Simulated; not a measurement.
# Be2B, r2SCAN0: a self-consistent calculation at fixed positions

Program: an electronic-structure code (development build), plane waves with its own PAW datasets. The cell is strained, with displaced atoms. It was generated, and needn't be a real material.

## Input

Lengths are in Å, energies in eV and positions fractional. Keys for the starting density, mixing and convergence are left out.

```yaml
crystal:
  lattice:
    - [-0.004545, 2.329424, 2.326292]
    - [2.307243, 0.007153, 2.314594]
    - [2.307843, 2.318325, 0.006553]
  atoms:
    - { symbol: Be, position: [0.21992, 0.188687, 0.341593] }
    - { symbol: Be, position: [0.889147, 0.708434, 0.691661] }
    - { symbol: B, position: [0.995424, 0.034459, 0.037193] }
kpoints:
  mp_grid: { grid: [4, 4, 4], shift: [0, 0, 0] }
magnetization:
  spin_polarized: false
scf:
  occupations: { method: fermi_dirac }
hamiltonian:
  pseudopotentials: { kind: paw }
  xc: r2scan0
basis:
  ecutwfc: 500
```

## Result

The hybrid ran on the mesh above. Its free energy and density were then corrected to a 7×7×7 mesh, by adding the change that an r2SCAN run showed between the two meshes.

- Free energy: -342.0473 eV per cell, -114.0158 eV per atom (its zero depends on the PAW datasets)
- Valence electrons: 7
- k-points at the start of the run: 36
- Spin: not polarised

Electrons near each atom are the smooth valence density's integral over a sphere (radii in Å: Be 1.31, B 1.15). The spheres may overlap, only waves up to 11 Å⁻¹ are summed, and the values aren't ionic charges.

| Atom | Electrons |
|---|---|
| Be 1 | 2.64 |
| Be 2 | 2.72 |
| B 3 | 3.13 |

Long-wave Fourier components of the smooth valence density, as the integral over the cell of the density times exp(-iG·r), in electrons:

| h k l | d, Å | Re | Im |
|---|---|---|---|
| 1 0 0 | 2.684 | 1.79 | -0.13 |
| 1 1 1 | 2.678 | 0.93 | -0.52 |
| 0 0 1 | 2.667 | 0.65 | -0.23 |
| 0 1 0 | 2.667 | 1.22 | -0.28 |
| 1 0 1 | 2.320 | 0.38 | 0.03 |
| 1 1 0 | 2.317 | 0.49 | -0.20 |
| 0 1 1 | 2.310 | 0.38 | -0.54 |
| 2 1 1 | 1.646 | 0.10 | -0.09 |
| 1 -1 0 | 1.638 | 0.20 | 0.09 |
| 1 0 -1 | 1.638 | 0.03 | 0.04 |
| 1 1 2 | 1.636 | -0.18 | 0.06 |
| 1 2 1 | 1.634 | -0.08 | -0.11 |
| 0 1 -1 | 1.633 | -0.18 | -0.02 |
| 2 0 1 | 1.402 | 0.03 | 0.00 |

This state isn't known to be the ground state.
